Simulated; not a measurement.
# Ag4Pb2Au4, PBE: a self-consistent calculation at fixed positions

Program: an electronic-structure code (development build), plane waves with its own PAW datasets. The cell is a known structure type with other elements put in, at an estimated volume. It was generated, and needn't be a real material.

## Input

Lengths are in Å, energies in eV and positions fractional. Keys for the starting density, mixing and convergence are left out.

```yaml
crystal:
  lattice:
    - [4.776147, 4.815007, 0.0]
    - [4.776147, -4.815007, 0.0]
    - [4.731595, 0.0, -5.141777]
  atoms:
    - { symbol: Ag, position: [0.0, 0.0, 0.0] }
    - { symbol: Ag, position: [0.0, 0.0, 0.5] }
    - { symbol: Pb, position: [0.3725, 0.6275, 0.75] }
    - { symbol: Pb, position: [0.6275, 0.3725, 0.25] }
    - { symbol: Au, position: [0.3541, 0.9875, 0.7899] }
    - { symbol: Au, position: [0.0125, 0.6459, 0.7101] }
    - { symbol: Au, position: [0.6459, 0.0125, 0.2101] }
    - { symbol: Au, position: [0.9875, 0.3541, 0.2899] }
    - { symbol: Ag, position: [0.5, 0.0, 0.0] }
    - { symbol: Ag, position: [0.0, 0.5, 0.5] }
kpoints:
  mp_grid: { grid: [3, 3, 4], shift: [0.0, 0.0, 0.5] }
magnetization:
  spin_polarized: false
scf:
  occupations: { method: fermi_dirac }
  lower_state_search: "off"
hamiltonian:
  pseudopotentials: { kind: paw }
  xc: pbe
basis:
  ecutwfc: 420
```

## Result

- Free energy: -106754.2345 eV per cell, -10675.4235 eV per atom (its zero depends on the PAW datasets)
- Energy extrapolated to zero smearing: -106754.1659 eV per cell
- Valence electrons: 180
- k-points at the start of the run: 12
- Spin: not polarised

Electrons near each atom are the smooth valence density's integral over a sphere (radii in Å: Ag 1.40, Pb 1.40, Au 1.40). The spheres may overlap, only waves up to 11 Å⁻¹ are summed, and the values aren't ionic charges.

| Atom | Electrons |
|---|---|
| Ag 1 | 18.82 |
| Ag 2 | 18.82 |
| Pb 3 | 12.12 |
| Pb 4 | 12.12 |
| Au 5 | 18.57 |
| Au 6 | 18.57 |
| Au 7 | 18.57 |
| Au 8 | 18.57 |
| Ag 9 | 18.87 |
| Ag 10 | 18.87 |

Long-wave Fourier components of the smooth valence density, as its integral over the cell times exp(-iG·r), in electrons:

| h k l | d, Å | Re | Im |
|---|---|---|---|
| 0 1 0 | 5.678 | 30.4 | 0.00 |
| 1 0 0 | 5.678 | 30.4 | 0.00 |
| 0 1 1 | 5.646 | 2.55 | 0.00 |
| 1 0 1 | 5.646 | -2.55 | 0.00 |
| 1 -1 0 | 4.815 | -42.3 | 0.00 |
| 1 -1 1 | 3.515 | 20.8 | 0.00 |
| 1 -1 -1 | 3.515 | -20.8 | 0.00 |
| 1 1 0 | 3.514 | -11.5 | 0.00 |
| 1 1 2 | 3.484 | 29.1 | 0.00 |
| 0 2 1 | 3.391 | 44.9 | 0.00 |
| 2 0 1 | 3.391 | -44.9 | 0.00 |
| 0 1 -1 | 3.067 | 66.2 | 0.00 |
| 1 0 -1 | 3.067 | -66.2 | 0.00 |
| 0 1 2 | 3.052 | 36.2 | 0.00 |

This state isn't known to be the ground state.
